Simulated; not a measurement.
# Si4Hf4Pt4, PBE: a self-consistent calculation at fixed positions

Program: an electronic-structure code (development build), plane waves with its own PAW datasets. The cell matches entry 1522277 of the Crystallography Open Database, at 1.045 times its volume per atom.

## Input

Lengths are in Å, energies in eV and positions fractional. Keys for the starting density, mixing and convergence are left out.

```yaml
crystal:
  lattice:
    - [6.645014, 0.0, 0.0]
    - [0.0, 3.939928, 0.0]
    - [0.0, 0.0, 7.616045]
  atoms:
    - { symbol: Si, position: [0.7573, 0.25, 0.6223] }
    - { symbol: Si, position: [0.7427, 0.75, 0.1223] }
    - { symbol: Si, position: [0.2573, 0.25, 0.8777] }
    - { symbol: Si, position: [0.2427, 0.75, 0.3777] }
    - { symbol: Hf, position: [0.0257, 0.25, 0.1779] }
    - { symbol: Hf, position: [0.4743, 0.75, 0.6779] }
    - { symbol: Hf, position: [0.5257, 0.25, 0.3221] }
    - { symbol: Hf, position: [0.9743, 0.75, 0.8221] }
    - { symbol: Pt, position: [0.1448, 0.25, 0.5631] }
    - { symbol: Pt, position: [0.3552, 0.75, 0.0631] }
    - { symbol: Pt, position: [0.6448, 0.25, 0.9369] }
    - { symbol: Pt, position: [0.8552, 0.75, 0.4369] }
kpoints:
  mp_grid: { grid: [3, 5, 3], shift: [0.0, 0.5, 0.5] }
magnetization:
  spin_polarized: false
scf:
  occupations: { method: fermi_dirac }
  lower_state_search: "off"
hamiltonian:
  pseudopotentials: { kind: paw }
  xc: pbe
basis:
  ecutwfc: 420
```

## Result

- Free energy: -115533.8423 eV per cell, -9627.8202 eV per atom (its zero depends on the PAW datasets)
- Energy extrapolated to zero smearing: -115533.8139 eV per cell
- Valence electrons: 192
- k-points at the start of the run: 12
- Spin: not polarised

Electrons near each atom are the smooth valence density's integral over a sphere (radii in Å: Si 1.40, Hf 1.40, Pt 1.40). The spheres may overlap, only waves up to 11 Å⁻¹ are summed, and the values aren't ionic charges.

| Atom | Electrons |
|---|---|
| Si 1 | 3.81 |
| Si 2 | 3.81 |
| Si 3 | 3.81 |
| Si 4 | 3.81 |
| Hf 5 | 23.96 |
| Hf 6 | 23.96 |
| Hf 7 | 23.96 |
| Hf 8 | 23.96 |
| Pt 9 | 17.19 |
| Pt 10 | 17.19 |
| Pt 11 | 17.19 |
| Pt 12 | 17.19 |

Long-wave Fourier components of the smooth valence density, as its integral over the cell times exp(-iG·r), in electrons:

| h k l | d, Å | Re | Im |
|---|---|---|---|
| 1 0 1 | 5.007 | 4.26 | 0.00 |
| 1 0 -1 | 5.007 | 4.26 | 0.00 |
| 0 0 2 | 3.808 | -12.1 | 0.00 |
| 0 1 1 | 3.499 | -45.0 | 0.00 |
| 0 1 -1 | 3.499 | 45.0 | 0.00 |
| 2 0 0 | 3.322 | 52.9 | 0.00 |
| 1 0 2 | 3.304 | -30.3 | 0.00 |
| 1 0 -2 | 3.304 | 30.3 | 0.00 |
| 1 1 1 | 3.096 | 24.1 | 0.00 |
| 1 1 -1 | 3.096 | 24.1 | 0.00 |
| 1 -1 1 | 3.096 | -24.1 | 0.00 |
| 1 -1 -1 | 3.096 | -24.1 | 0.00 |
| 2 0 1 | 3.045 | -3.73 | 0.00 |
| 2 0 -1 | 3.045 | 3.73 | 0.00 |

This state isn't known to be the ground state.
